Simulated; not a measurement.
# Sn6U2, PBE: a self-consistent calculation at fixed positions

Program: an electronic-structure code (development build), plane waves with its own PAW datasets. The cell matches entry 1527755 of the Crystallography Open Database, at 1.027 times its volume per atom.

## Input

Lengths are in Å, energies in eV and positions fractional. Keys for the starting density, mixing and convergence are left out.

```yaml
crystal:
  lattice:
    - [9.28932166, 0.0, 0.0]
    - [0.0, 4.64466083, 0.0]
    - [0.0, 0.0, 4.64466083]
  atoms:
    - { symbol: Sn, position: [0.0, 0.5, 0.5] }
    - { symbol: Sn, position: [0.5, 0.5, 0.5] }
    - { symbol: Sn, position: [0.25, 0.0, 0.5] }
    - { symbol: Sn, position: [0.75, 0.0, 0.5] }
    - { symbol: Sn, position: [0.25, 0.5, 0.0] }
    - { symbol: Sn, position: [0.75, 0.5, 0.0] }
    - { symbol: U, position: [0.0, 0.0, 0.0], spin: 2.0 }
    - { symbol: U, position: [0.5, 0.0, 0.0], spin: -2.0 }
kpoints:
  mp_grid: { grid: [2, 4, 4], shift: [0.5, 0.0, 0.0] }
magnetization:
  spin_polarized: true
scf:
  occupations: { method: fermi_dirac }
hamiltonian:
  pseudopotentials: { kind: paw }
  xc: pbe
basis:
  ecutwfc: 420
```

## Result

- Free energy: -64327.7819 eV per cell, -8040.9727 eV per atom (its zero depends on the PAW datasets)
- Energy extrapolated to zero smearing: -64327.5526 eV per cell
- Valence electrons: 112
- k-points at the start of the run: 6
- Spin: collinear
- Total spin moment of the cell: about 0.0 μB

Electrons near each atom are the smooth valence density's integral over a sphere (radii in Å: Sn 1.40, U 1.40). The spheres may overlap, only waves up to 11 Å⁻¹ are summed, and the values aren't ionic charges. The spin moments are the program's own, from other spheres that don't overlap.

| Atom | Electrons | Spin moment, μB |
|---|---|---|
| Sn 1 | 12.28 | 0.00 |
| Sn 2 | 12.28 | 0.00 |
| Sn 3 | 12.28 | 0.00 |
| Sn 4 | 12.28 | 0.00 |
| Sn 5 | 12.28 | 0.00 |
| Sn 6 | 12.28 | 0.00 |
| U 7 | 10.91 | 2.23 |
| U 8 | 10.91 | -2.23 |

Long-wave Fourier components of the smooth valence density, as the integral over the cell of the density times exp(-iG·r), in electrons:

| h k l | d, Å | Re | Im |
|---|---|---|---|
| 0 0 1 | 4.645 | -3.26 | 0.00 |
| 0 1 0 | 4.645 | -3.26 | 0.00 |
| 2 0 0 | 4.645 | -3.28 | 0.00 |
| 0 1 1 | 3.284 | -5.13 | 0.00 |
| 0 1 -1 | 3.284 | -5.13 | 0.00 |
| 2 0 1 | 3.284 | -5.13 | 0.00 |
| 2 0 -1 | 3.284 | -5.13 | 0.00 |
| 2 1 0 | 3.284 | -5.13 | 0.00 |
| 2 -1 0 | 3.284 | -5.13 | 0.00 |
| 2 1 1 | 2.682 | 52.9 | 0.00 |
| 2 1 -1 | 2.682 | 52.9 | 0.00 |
| 2 -1 1 | 2.682 | 52.9 | 0.00 |
| 2 -1 -1 | 2.682 | 52.9 | 0.00 |
| 0 0 2 | 2.322 | 44.1 | 0.00 |

This state isn't known to be the ground state. An open f shell has many self-consistent states, and a run often ends in a higher one.
